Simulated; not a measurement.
# Tb2Ni2, r2SCAN: a self-consistent calculation at fixed positions

Program: an electronic-structure code (development build), plane waves with its own PAW datasets. The cell is a known structure type with other elements put in, at an estimated volume. It was generated, and needn't be a real material.

## Input

Lengths are in Å, energies in eV and positions fractional. Keys for the starting density, mixing and convergence are left out.

```yaml
crystal:
  lattice:
    - [4.051261, 0.0, 0.0]
    - [2.025631, -5.050446, 0.0]
    - [0.0, 0.0, -7.419582]
  atoms:
    - { symbol: Tb, position: [0.1413, 0.7174, 0.75] }
    - { symbol: Tb, position: [0.8587, 0.2826, 0.25] }
    - { symbol: Ni, position: [0.422, 0.156, 0.75] }
    - { symbol: Ni, position: [0.578, 0.844, 0.25] }
kpoints:
  mp_grid: { grid: [5, 4, 3], shift: [0.5, 0.5, 0.0] }
magnetization:
  spin_polarized: false
scf:
  occupations: { method: fermi_dirac }
hamiltonian:
  pseudopotentials: { kind: paw }
  xc: r2scan
basis:
  ecutwfc: 500
```

## Result

- Free energy: -31589.1176 eV per cell, -7897.2794 eV per atom (its zero depends on the PAW datasets)
- Energy extrapolated to zero smearing: -31588.9086 eV per cell
- Valence electrons: 74
- k-points at the start of the run: 30 (the crystal's symmetry wasn't imposed)
- Spin: not polarised

Electrons near each atom are the smooth valence density's integral over a sphere (radii in Å: Tb 1.40, Ni 1.38). The spheres may overlap, only waves up to 11 Å⁻¹ are summed, and the values aren't ionic charges.

| Atom | Electrons |
|---|---|
| Tb 1 | 16.65 |
| Tb 2 | 16.65 |
| Ni 3 | 17.16 |
| Ni 4 | 17.16 |

Long-wave Fourier components of the smooth valence density, as its integral over the cell times exp(-iG·r), in electrons:

| h k l | d, Å | Re | Im |
|---|---|---|---|
| 0 1 0 | 5.050 | 12.0 | 0.00 |
| 0 1 1 | 4.175 | -1.79 | 0.00 |
| 0 1 -1 | 4.175 | 1.79 | 0.00 |
| 1 1 0 | 3.760 | -9.61 | 0.00 |
| 1 0 0 | 3.760 | -9.61 | 0.00 |
| 0 0 2 | 3.710 | -56.4 | 0.00 |
| 1 1 1 | 3.354 | -32.9 | -0.01 |
| 1 1 -1 | 3.354 | 32.9 | -0.01 |
| 1 0 1 | 3.354 | 32.9 | 0.01 |
| 1 0 -1 | 3.354 | -32.9 | 0.01 |
| 0 1 2 | 2.990 | -10.5 | -0.01 |
| 0 1 -2 | 2.990 | -10.5 | 0.01 |
| 1 1 2 | 2.641 | 9.12 | -0.01 |
| 1 1 -2 | 2.641 | 9.12 | 0.01 |

This state isn't known to be the ground state.
